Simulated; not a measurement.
# Tl2Se4Al2, LDA: a self-consistent calculation at fixed positions

Program: an electronic-structure code (development build), plane waves with its own PAW datasets. The cell is strained, with displaced atoms. It was generated, and needn't be a real material.

## Input

Lengths are in Å, energies in eV and positions fractional. Keys for the starting density, mixing and convergence are left out.

```yaml
crystal:
  lattice:
    - [-0.024083, 0.008602, 6.389032]
    - [4.067581, -4.078021, 3.173507]
    - [4.061075, 4.047431, -3.204467]
  atoms:
    - { symbol: Tl, position: [0.219671, 0.007363, 0.993223] }
    - { symbol: Tl, position: [0.790201, 0.00853, 0.025077] }
    - { symbol: Se, position: [0.621995, 0.486618, 0.816183] }
    - { symbol: Se, position: [0.190643, 0.156782, 0.490862] }
    - { symbol: Se, position: [0.273839, 0.494532, 0.134071] }
    - { symbol: Se, position: [0.841899, 0.841652, 0.545086] }
    - { symbol: Al, position: [0.735929, 0.509942, 0.515203] }
    - { symbol: Al, position: [0.271924, 0.490443, 0.53033] }
kpoints:
  mp_grid: { grid: [4, 3, 3], shift: [0.5, 0.0, 0.0] }
magnetization:
  spin_polarized: false
scf:
  occupations: { method: fermi_dirac }
  lower_state_search: "off"
hamiltonian:
  pseudopotentials: { kind: paw }
  xc: lda
basis:
  ecutwfc: 420
```

## Result

- Free energy: -44855.6676 eV per cell, -5606.9585 eV per atom (its zero depends on the PAW datasets)
- Energy extrapolated to zero smearing: -44855.6670 eV per cell
- Valence electrons: 96
- k-points at the start of the run: 18
- Spin: not polarised

Electrons near each atom are the smooth valence density's integral over a sphere (radii in Å: Tl 1.40, Se 1.40, Al 1.40). The spheres may overlap, only waves up to 11 Å⁻¹ are summed, and the values aren't ionic charges.

| Atom | Electrons |
|---|---|
| Tl 1 | 11.21 |
| Tl 2 | 11.22 |
| Se 3 | 15.22 |
| Se 4 | 14.97 |
| Se 5 | 14.90 |
| Se 6 | 14.95 |
| Al 7 | 1.83 |
| Al 8 | 2.43 |

Long-wave Fourier components of the smooth valence density, as its integral over the cell times exp(-iG·r), in electrons:

| h k l | d, Å | Re | Im |
|---|---|---|---|
| 0 1 0 | 5.771 | 4.83 | -2.67 |
| 0 0 1 | 5.728 | 4.86 | 4.82 |
| 1 0 -1 | 5.042 | 7.89 | 2.39 |
| 1 0 0 | 5.031 | 4.60 | -5.56 |
| 1 1 -1 | 5.018 | 7.15 | -2.81 |
| 1 1 0 | 5.005 | 3.38 | 6.05 |
| 0 1 -1 | 4.067 | -4.43 | 0.67 |
| 0 1 1 | 4.064 | -10.5 | -3.15 |
| 2 1 -1 | 3.194 | 26.6 | 10.8 |
| 1 -1 -1 | 3.178 | -32.0 | -1.43 |
| 1 -1 0 | 3.176 | 35.3 | 0.25 |
| 1 0 -2 | 3.160 | 25.9 | 0.65 |
| 1 2 -1 | 3.160 | 34.0 | 3.37 |
| 1 2 0 | 3.156 | -29.4 | -3.26 |

This state isn't known to be the ground state.
